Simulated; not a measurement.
# Cu4BaAs2, r2SCAN with spin-orbit coupling: a self-consistent calculation at fixed positions

Program: an electronic-structure code (development build), plane waves with its own PAW datasets. The cell is strained, with displaced atoms. It was generated, and needn't be a real material.

## Input

Lengths are in Å, energies in eV and positions fractional. Keys for the starting density, mixing and convergence are left out.

```yaml
crystal:
  lattice:
    - [2.038459, 3.520166, 0.012109]
    - [-2.095412, 3.553048, -0.011877]
    - [0.065201, -2.35748, 7.935725]
  atoms:
    - { symbol: Cu, position: [0.16547, 0.163446, 0.451549] }
    - { symbol: Cu, position: [0.794239, 0.893526, 0.55546] }
    - { symbol: Cu, position: [0.495525, 0.439666, 0.311876] }
    - { symbol: Cu, position: [0.617005, 0.536621, 0.672038] }
    - { symbol: Ba, position: [0.064168, 0.949375, 0.041145] }
    - { symbol: As, position: [0.230224, 0.280055, 0.725171] }
    - { symbol: As, position: [0.811628, 0.695914, 0.219979] }
kpoints:
  mp_grid: { grid: [5, 5, 3], shift: [0.0, 0.5, 0.5] }
magnetization:
  noncollinear: true
  spin_orbit: true
scf:
  occupations: { method: fermi_dirac }
hamiltonian:
  pseudopotentials: { kind: paw_fr }
  xc: r2scan
basis:
  ecutwfc: 500
```

## Result

- Free energy: -42192.7010 eV per cell, -6027.5287 eV per atom (its zero depends on the PAW datasets)
- Energy extrapolated to zero smearing: -42192.6763 eV per cell
- Valence electrons: 116
- k-points at the start of the run: 38
- Spin: spinor wavefunctions, with every site's spin moment under 0.01 μB

Electrons near each atom are the smooth valence density's integral over a sphere (radii in Å: Cu 1.40, Ba 1.40, As 1.40). The spheres may overlap, only waves up to 11 Å⁻¹ are summed, and the values aren't ionic charges.

| Atom | Electrons |
|---|---|
| Cu 1 | 18.90 |
| Cu 2 | 18.73 |
| Cu 3 | 18.76 |
| Cu 4 | 18.91 |
| Ba 5 | 7.63 |
| As 6 | 14.54 |
| As 7 | 14.51 |

Long-wave Fourier components of the smooth valence density, as its integral over the cell times exp(-iG·r), in electrons:

| h k l | d, Å | Re | Im |
|---|---|---|---|
| 0 0 1 | 7.935 | -41.4 | -2.11 |
| 0 0 2 | 3.968 | -12.6 | -13.8 |
| 0 1 0 | 3.548 | -10.9 | -4.89 |
| 1 0 0 | 3.510 | -5.27 | 9.11 |
| 1 1 -1 | 3.498 | -0.72 | 9.23 |
| 0 1 -1 | 3.450 | -8.50 | 6.81 |
| 1 1 0 | 3.390 | -7.88 | -5.01 |
| 1 0 -1 | 3.387 | 2.49 | -3.55 |
| 0 1 1 | 3.063 | 1.54 | 10.7 |
| 1 0 1 | 3.058 | 4.81 | -3.91 |
| 1 1 -2 | 3.040 | -4.34 | -6.30 |
| 0 1 -2 | 2.882 | 19.3 | 0.57 |
| 1 1 1 | 2.839 | 12.5 | -2.91 |
| 1 0 -2 | 2.829 | -1.05 | -2.13 |

This state isn't known to be the ground state.
